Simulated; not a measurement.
# Nb, r2SCAN +U: a self-consistent calculation at fixed positions

Program: an electronic-structure code (development build), plane waves with its own PAW datasets. The system is an isolated atom, molecule or cluster in a periodic box.

## Input

Lengths are in Å, energies in eV and positions fractional. Keys for the starting density, mixing and convergence are left out.

```yaml
crystal:
  lattice:
    - [9.121247, 0.0, 0.0]
    - [0.0, 8.515333, 0.0]
    - [0.0, 0.0, 10.233755]
  atoms:
    - { symbol: Nb, position: [0.588223, 0.994328, 0.768873] }
kpoints:
  mp_grid: { grid: [1, 1, 1], shift: [0.0, 0.0, 0.0] }
magnetization:
  spin_polarized: false
scf:
  occupations: { method: fermi_dirac }
  lower_state_search: "off"
hamiltonian:
  pseudopotentials: { kind: paw }
  xc: r2scan
  hubbard:
    projectors: all-electron-ortho-atomic
    sites: [{ species: Nb, l: d, u_eff: 2.16 }]
basis:
  ecutwfc: 500
```

## Result

- Free energy: -4553.9144 eV per cell, -4553.9144 eV per atom (its zero depends on the PAW datasets)
- Energy extrapolated to zero smearing: -4553.8410 eV per cell
- Valence electrons: 13
- k-points at the start of the run: 1
- Spin: not polarised

Electrons near each atom are the smooth valence density's integral over a sphere (radii in Å: Nb 1.40). The spheres may overlap, only waves up to 11 Å⁻¹ are summed, and the values aren't ionic charges.

| Atom | Electrons |
|---|---|
| Nb 1 | 11.00 |

Eigenvalues of the Hubbard occupation matrices (for one spin):

- Nb 1 4d: 0.00 0.00 0.00 1.00 1.00

Long-wave Fourier components of the smooth valence density, as its integral over the cell times exp(-iG·r), in electrons:

| h k l | d, Å | Re | Im |
|---|---|---|---|
| 0 0 1 | 10.234 | 1.43 | 12.0 |
| 1 0 0 | 9.121 | -10.1 | 6.25 |
| 0 1 0 | 8.515 | 11.7 | 0.42 |
| 1 0 1 | 6.809 | -6.92 | -8.68 |
| 1 0 -1 | 6.809 | 4.68 | 10.1 |
| 0 1 1 | 6.546 | 0.91 | 10.9 |
| 0 1 -1 | 6.546 | 1.68 | -10.8 |
| 1 1 0 | 6.224 | -9.36 | 5.34 |
| 1 -1 0 | 6.224 | -8.95 | 5.99 |
| 1 1 1 | 5.318 | -6.02 | -8.13 |
| 1 1 -1 | 5.318 | 3.94 | 9.32 |
| 1 -1 1 | 5.318 | -6.59 | -7.68 |
| 1 -1 -1 | 5.318 | 4.60 | 9.02 |
| 0 0 2 | 5.117 | -9.80 | 2.37 |

This state isn't known to be the ground state.
